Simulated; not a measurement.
# Ni4Y2, RPBE +U: a self-consistent calculation at fixed positions

Program: an electronic-structure code (development build), plane waves with its own PAW datasets. The cell is a slab in vacuum. It was generated, and needn't be a real material.

## Input

Lengths are in Å, energies in eV and positions fractional. Keys for the starting density, mixing and convergence are left out.

```yaml
crystal:
  lattice:
    - [5.153625, 0.0, 0.0]
    - [2.577321, -4.589205, 0.0]
    - [0.0, 0.0, 19.87185763]
  atoms:
    - { symbol: Ni, position: [0.88418, 0.901649, 0.57225942] }
    - { symbol: Ni, position: [0.745858, 0.743584, 0.46302782] }
    - { symbol: Ni, position: [0.387136, 0.930011, 0.56171189] }
    - { symbol: Ni, position: [0.912357, 0.418265, 0.5685604] }
    - { symbol: "Y", position: [0.054199, 0.030024, 0.42774059] }
    - { symbol: "Y", position: [0.359948, 0.396207, 0.48156258] }
kpoints:
  mp_grid: { grid: [4, 4, 1], shift: [0.0, 0.5, 0.0] }
magnetization:
  spin_polarized: false
scf:
  occupations: { method: fermi_dirac }
  lower_state_search: "off"
hamiltonian:
  pseudopotentials: { kind: paw }
  xc: rpbe
  hubbard:
    projectors: all-electron-ortho-atomic
    sites: [{ species: Ni, l: d, u: 4.57, j: 0.9 }]
efield:
  axis: 3
  dipole_correction: true
  amplitude: -0.008
basis:
  ecutwfc: 420
```

## Result

- Free energy: -31080.3375 eV per cell, -5180.0563 eV per atom (its zero depends on the PAW datasets)
- Energy extrapolated to zero smearing: -31080.2573 eV per cell
- Valence electrons: 94
- k-points at the start of the run: 8
- Spin: not polarised

Electrons near each atom are the smooth valence density's integral over a sphere (radii in Å: Ni 1.38, Y 1.40). The spheres may overlap, only waves up to 11 Å⁻¹ are summed, and the values aren't ionic charges.

| Atom | Electrons |
|---|---|
| Ni 1 | 17.37 |
| Ni 2 | 17.54 |
| Ni 3 | 17.43 |
| Ni 4 | 17.37 |
| Y 5 | 8.81 |
| Y 6 | 8.86 |

Eigenvalues of the Hubbard occupation matrices (for one spin):

- Ni 1 3d: 0.85 0.87 0.93 0.94 0.95
- Ni 2 3d: 0.85 0.88 0.91 0.92 0.93
- Ni 3 3d: 0.86 0.87 0.92 0.93 0.94
- Ni 4 3d: 0.85 0.87 0.92 0.94 0.95

Long-wave Fourier components of the smooth valence density, as its integral over the cell times exp(-iG·r), in electrons:

| h k l | d, Å | Re | Im |
|---|---|---|---|
| 0 0 1 | 19.872 | -86.6 | 12.0 |
| 0 0 2 | 9.936 | 66.4 | -21.3 |
| 0 0 3 | 6.624 | -38.5 | 25.4 |
| 0 0 4 | 4.968 | 9.11 | -23.5 |
| 0 1 0 | 4.589 | 14.1 | 18.1 |
| 1 1 0 | 4.494 | -19.9 | -10.1 |
| 1 0 0 | 4.494 | 15.0 | 16.1 |
| 0 1 1 | 4.471 | -13.0 | -14.1 |
| 0 1 -1 | 4.471 | -11.6 | -20.1 |
| 1 1 1 | 4.383 | 22.6 | 5.88 |
| 1 1 -1 | 4.383 | 15.7 | 12.1 |
| 1 0 1 | 4.383 | -14.9 | -11.0 |
| 1 0 -1 | 4.383 | -10.7 | -18.8 |
| 0 1 2 | 4.166 | 8.17 | 8.41 |

This state isn't known to be the ground state.
